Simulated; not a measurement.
# Al3Tm2Si2, PBE: a self-consistent calculation at fixed positions

Program: an electronic-structure code (development build), plane waves with its own PAW datasets. The cell matches entry 1535332 of the Crystallography Open Database, at 1.012 times its volume per atom.

## Input

Lengths are in Å, energies in eV and positions fractional. Keys for the starting density, mixing and convergence are left out.

```yaml
crystal:
  lattice:
    - [0.0, 4.008659, 0.0]
    - [5.024075, -2.00433, 0.0]
    - [1.189547, 0.0, -6.444614]
  atoms:
    - { symbol: Al, position: [0.0, 0.0, 0.0] }
    - { symbol: Tm, position: [0.61933, 0.23866, 0.67687] }
    - { symbol: Tm, position: [0.38067, 0.76134, 0.32313] }
    - { symbol: Al, position: [0.3051, 0.6102, 0.8669] }
    - { symbol: Al, position: [0.6949, 0.3898, 0.1331] }
    - { symbol: Si, position: [0.0943, 0.1886, 0.3613] }
    - { symbol: Si, position: [0.9057, 0.8114, 0.6387] }
kpoints:
  mp_grid: { grid: [5, 4, 3], shift: [0.0, 0.5, 0.0] }
magnetization:
  spin_polarized: false
scf:
  occupations: { method: fermi_dirac }
  lower_state_search: "off"
hamiltonian:
  pseudopotentials: { kind: paw }
  xc: pbe
basis:
  ecutwfc: 420
```

## Result

- Free energy: -28710.1158 eV per cell, -4101.4451 eV per atom (its zero depends on the PAW datasets)
- Energy extrapolated to zero smearing: -28709.7498 eV per cell
- Valence electrons: 63
- k-points at the start of the run: 30
- Spin: not polarised

Electrons near each atom are the smooth valence density's integral over a sphere (radii in Å: Al 1.40, Tm 1.40, Si 1.40). The spheres may overlap, only waves up to 11 Å⁻¹ are summed, and the values aren't ionic charges.

| Atom | Electrons |
|---|---|
| Al 1 | 2.07 |
| Tm 2 | 21.00 |
| Tm 3 | 21.00 |
| Al 4 | 2.15 |
| Al 5 | 2.15 |
| Si 6 | 3.54 |
| Si 7 | 3.54 |

Long-wave Fourier components of the smooth valence density, as its integral over the cell times exp(-iG·r), in electrons:

| h k l | d, Å | Re | Im |
|---|---|---|---|
| 0 0 1 | 6.445 | -17.4 | 0.00 |
| 0 1 0 | 4.941 | 3.79 | 0.00 |
| 0 1 1 | 4.318 | 26.7 | 0.00 |
| 1 -1 0 | 3.715 | -22.5 | 0.00 |
| 1 0 0 | 3.715 | -22.5 | 0.00 |
| 0 1 -1 | 3.617 | -29.8 | 0.00 |
| 1 0 1 | 3.318 | -10.9 | 0.00 |
| 1 -1 -1 | 3.318 | -10.9 | 0.00 |
| 0 0 2 | 3.222 | -19.8 | 0.00 |
| 1 0 -1 | 3.127 | 29.4 | 0.00 |
| 1 -1 1 | 3.127 | 29.4 | 0.00 |
| 0 1 2 | 2.956 | -24.3 | 0.00 |
| 1 1 0 | 2.545 | 17.9 | 0.00 |
| 1 -2 0 | 2.545 | 17.9 | 0.00 |

This state isn't known to be the ground state.
